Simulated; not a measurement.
# BaTi2O6, r2SCAN: a self-consistent calculation at fixed positions

Program: an electronic-structure code (development build), plane waves with its own PAW datasets. The cell is a known structure type with other elements put in, then strained and with its atoms displaced. It was generated, and needn't be a real material.

## Input

Lengths are in Å, energies in eV and positions fractional. Keys for the starting density, mixing and convergence are left out.

```yaml
crystal:
  lattice:
    - [0.001162, 3.994666, -0.0275]
    - [5.075672, -1.995841, 0.081684]
    - [-1.654537, 2.041187, -6.44798]
  atoms:
    - { symbol: Ba, position: [0.975312, 0.981095, 0.981753] }
    - { symbol: Ti, position: [0.821437, 0.239036, 0.59219] }
    - { symbol: Ti, position: [0.226298, 0.745766, 0.378787] }
    - { symbol: O, position: [0.956908, 0.630624, 0.694002] }
    - { symbol: O, position: [0.039294, 0.3603, 0.322958] }
    - { symbol: O, position: [0.660235, 0.197368, 0.889144] }
    - { symbol: O, position: [0.369869, 0.81999, 0.122371] }
    - { symbol: O, position: [0.305866, 0.16587, 0.590996] }
    - { symbol: O, position: [0.683581, 0.834705, 0.41266] }
kpoints:
  mp_grid: { grid: [5, 4, 3], shift: [0.5, 0.0, 0.5] }
magnetization:
  spin_polarized: false
scf:
  occupations: { method: fermi_dirac, width: 0.0201 }
  lower_state_search: "off"
hamiltonian:
  pseudopotentials: { kind: paw }
  xc: r2scan
basis:
  ecutwfc: 500
```

## Result

- Free energy: -14391.2558 eV per cell, -1599.0284 eV per atom (its zero depends on the PAW datasets)
- Energy extrapolated to zero smearing: -14391.2495 eV per cell
- Valence electrons: 70
- k-points at the start of the run: 31
- Spin: not polarised

Electrons near each atom are the smooth valence density's integral over a sphere (radii in Å: Ba 1.40, Ti 1.40, O 0.95). The spheres may overlap, only waves up to 11 Å⁻¹ are summed, and the values aren't ionic charges.

| Atom | Electrons |
|---|---|
| Ba 1 | 7.57 |
| Ti 2 | 11.44 |
| Ti 3 | 11.88 |
| O 4 | 5.63 |
| O 5 | 5.66 |
| O 6 | 5.54 |
| O 7 | 5.66 |
| O 8 | 5.67 |
| O 9 | 5.75 |

Long-wave Fourier components of the smooth valence density, as its integral over the cell times exp(-iG·r), in electrons:

| h k l | d, Å | Re | Im |
|---|---|---|---|
| 0 0 1 | 6.411 | -14.2 | -0.56 |
| 0 1 0 | 4.899 | 9.09 | 0.33 |
| 0 1 -1 | 4.504 | -8.55 | 1.35 |
| 1 -1 1 | 3.659 | 17.2 | -0.52 |
| 1 0 0 | 3.643 | 9.02 | 0.50 |
| 1 0 1 | 3.479 | -16.2 | 3.62 |
| 0 1 1 | 3.478 | 18.5 | 1.62 |
| 1 -1 0 | 3.448 | -18.0 | 3.73 |
| 0 0 2 | 3.205 | 5.68 | 2.01 |
| 0 1 -2 | 3.077 | 17.9 | -2.34 |
| 1 -1 2 | 2.963 | -1.05 | 0.98 |
| 1 0 -1 | 2.927 | 6.11 | -1.32 |
| 1 0 2 | 2.687 | -3.68 | 2.91 |
| 1 -1 -1 | 2.652 | -6.09 | -4.27 |

This state isn't known to be the ground state.
